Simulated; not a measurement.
# Er2Si2Al, PBE +U: a self-consistent calculation at fixed positions

Program: an electronic-structure code (development build), plane waves with its own PAW datasets. The cell is a known structure type with other elements put in, at an estimated volume. It was generated, and needn't be a real material.

## Input

Lengths are in Å, energies in eV and positions fractional. Keys for the starting density, mixing and convergence are left out.

```yaml
crystal:
  lattice:
    - [0.0, 0.0, 3.96587479]
    - [4.17105745, -2.80614666, 1.98293789]
    - [4.17105745, 2.80614666, -1.98293789]
  atoms:
    - { symbol: Er, position: [0.5, 0.71113, 0.71113], spin: 3.0 }
    - { symbol: Er, position: [0.5, 0.28887, 0.28887], spin: -3.0 }
    - { symbol: Si, position: [0.7893, 0.7107, 0.2893], spin: 0.0 }
    - { symbol: Si, position: [0.2107, 0.2893, 0.7107], spin: 0.0 }
    - { symbol: Al, position: [0.0, 0.0, 0.0], spin: 0.0 }
kpoints:
  mp_grid: { grid: [6, 4, 4], shift: [0.0, 0.5, 0.5] }
magnetization:
  spin_polarized: true
scf:
  occupations: { method: fermi_dirac, width: 0.0364 }
hamiltonian:
  pseudopotentials: { kind: paw }
  xc: pbe
  hubbard:
    projectors: all-electron-ortho-atomic
    sites: [{ species: Er, l: f, u: 5.0, j: 0.76 }]
basis:
  ecutwfc: 420
```

## Result

- Free energy: -25987.6609 eV per cell, -5197.5322 eV per atom (its zero depends on the PAW datasets)
- Energy extrapolated to zero smearing: -25987.6553 eV per cell
- Valence electrons: 55
- k-points at the start of the run: 48 (the crystal's symmetry wasn't imposed)
- Spin: collinear
- Total spin moment of the cell: about 0.0 μB

Electrons near each atom are the smooth valence density's integral over a sphere (radii in Å: Er 1.40, Si 1.40, Al 1.40). The spheres may overlap, only waves up to 11 Å⁻¹ are summed, and the values aren't ionic charges. The spin moments are the program's own, from other spheres that don't overlap.

| Atom | Electrons | Spin moment, μB |
|---|---|---|
| Er 1 | 19.97 | 3.03 |
| Er 2 | 19.97 | -3.03 |
| Si 3 | 3.64 | 0.00 |
| Si 4 | 3.64 | 0.00 |
| Al 5 | 2.27 | 0.00 |

Long-wave Fourier components of the smooth valence density, as its integral over the cell times exp(-iG·r), in electrons:

| h k l | d, Å | Re | Im |
|---|---|---|---|
| 0 0 1 | 4.657 | -8.33 | 0.00 |
| 0 1 0 | 4.657 | -8.33 | 0.00 |
| 0 1 1 | 4.171 | -24.8 | 0.00 |
| 1 0 -1 | 3.582 | 5.31 | 0.00 |
| 1 1 0 | 3.582 | 5.31 | 0.00 |
| 1 1 -1 | 3.239 | -28.8 | 0.00 |
| 1 0 0 | 3.239 | -28.8 | 0.00 |
| 0 1 -1 | 2.806 | 26.1 | 0.00 |
| 1 0 -2 | 2.558 | 22.9 | 0.00 |
| 1 2 0 | 2.558 | 22.9 | 0.00 |
| 1 1 1 | 2.558 | 23.0 | 0.00 |
| 1 -1 -1 | 2.558 | 23.0 | 0.00 |
| 0 1 2 | 2.492 | 16.5 | 0.00 |
| 0 2 1 | 2.492 | 16.5 | 0.00 |

This state isn't known to be the ground state. An open f shell has many self-consistent states, and a run often ends in a higher one.
